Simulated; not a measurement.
# Se8Ho4Cu2K2, PBE: a self-consistent calculation at fixed positions

Program: an electronic-structure code (development build), plane waves with its own PAW datasets. The cell is strained, with displaced atoms. It was generated, and needn't be a real material.

## Input

Lengths are in Å, energies in eV and positions fractional. Keys for the starting density, mixing and convergence are left out.

```yaml
crystal:
  lattice:
    - [4.086637, -0.052864, 0.027009]
    - [2.132689, -6.872281, 0.049648]
    - [-0.093997, 0.074404, -14.036723]
  atoms:
    - { symbol: Se, position: [0.432446, 0.113959, 0.747719] }
    - { symbol: Se, position: [0.5518, 0.866161, 0.247934] }
    - { symbol: Se, position: [0.993382, 0.01138, 0.999997] }
    - { symbol: Se, position: [0.020132, 0.993833, 0.498417] }
    - { symbol: Se, position: [0.73045, 0.532074, 0.885183] }
    - { symbol: Se, position: [0.26138, 0.46086, 0.385145] }
    - { symbol: Se, position: [0.267006, 0.472111, 0.110014] }
    - { symbol: Se, position: [0.736095, 0.524972, 0.613884] }
    - { symbol: Ho, position: [0.636013, 0.732617, 0.057855] }
    - { symbol: Ho, position: [0.349943, 0.267157, 0.56121] }
    - { symbol: Ho, position: [0.354066, 0.267663, 0.934353] }
    - { symbol: Ho, position: [0.64401, 0.729493, 0.435781] }
    - { symbol: Cu, position: [0.811763, 0.32864, 0.751597] }
    - { symbol: Cu, position: [0.161344, 0.682454, 0.241464] }
    - { symbol: K, position: [0.108799, 0.773281, 0.753157] }
    - { symbol: K, position: [0.897842, 0.228081, 0.24821] }
kpoints:
  mp_grid: { grid: [5, 3, 2], shift: [0.5, 0.5, 0.0] }
magnetization:
  spin_polarized: false
scf:
  occupations: { method: fermi_dirac }
  lower_state_search: "off"
hamiltonian:
  pseudopotentials: { kind: paw }
  xc: pbe
basis:
  ecutwfc: 420
```

## Result

- Free energy: -105368.5337 eV per cell, -6585.5334 eV per atom (its zero depends on the PAW datasets)
- Energy extrapolated to zero smearing: -105367.1718 eV per cell
- Valence electrons: 268
- k-points at the start of the run: 16
- Spin: not polarised

Electrons near each atom are the smooth valence density's integral over a sphere (radii in Å: Se 1.40, Ho 1.40, Cu 1.40, K 1.40). The spheres may overlap, only waves up to 11 Å⁻¹ are summed, and the values aren't ionic charges.

| Atom | Electrons |
|---|---|
| Se 1 | 15.14 |
| Se 2 | 15.17 |
| Se 3 | 15.09 |
| Se 4 | 15.08 |
| Se 5 | 15.21 |
| Se 6 | 15.14 |
| Se 7 | 15.18 |
| Se 8 | 15.18 |
| Ho 9 | 18.94 |
| Ho 10 | 18.93 |
| Ho 11 | 18.94 |
| Ho 12 | 18.91 |
| Cu 13 | 18.66 |
| Cu 14 | 18.68 |
| K 15 | 7.90 |
| K 16 | 7.89 |

Long-wave Fourier components of the smooth valence density, as its integral over the cell times exp(-iG·r), in electrons:

| h k l | d, Å | Re | Im |
|---|---|---|---|
| 0 0 1 | 14.035 | 1.77 | 0.73 |
| 0 0 2 | 7.018 | 11.0 | 0.06 |
| 0 1 0 | 6.844 | -29.7 | 0.41 |
| 0 1 -1 | 6.177 | -58.1 | 1.35 |
| 0 1 1 | 6.127 | 56.9 | 0.92 |
| 0 1 -2 | 4.925 | 5.94 | -1.67 |
| 0 1 2 | 4.875 | 9.15 | -1.59 |
| 0 0 3 | 4.678 | -2.37 | -0.51 |
| 1 1 0 | 3.943 | -19.6 | -4.88 |
| 1 0 0 | 3.887 | -17.7 | -2.25 |
| 0 1 -3 | 3.881 | -14.7 | -2.34 |
| 0 1 3 | 3.844 | 15.7 | -2.13 |
| 1 1 -1 | 3.811 | -20.9 | 1.12 |
| 1 1 1 | 3.780 | 25.3 | 1.58 |

This state isn't known to be the ground state.
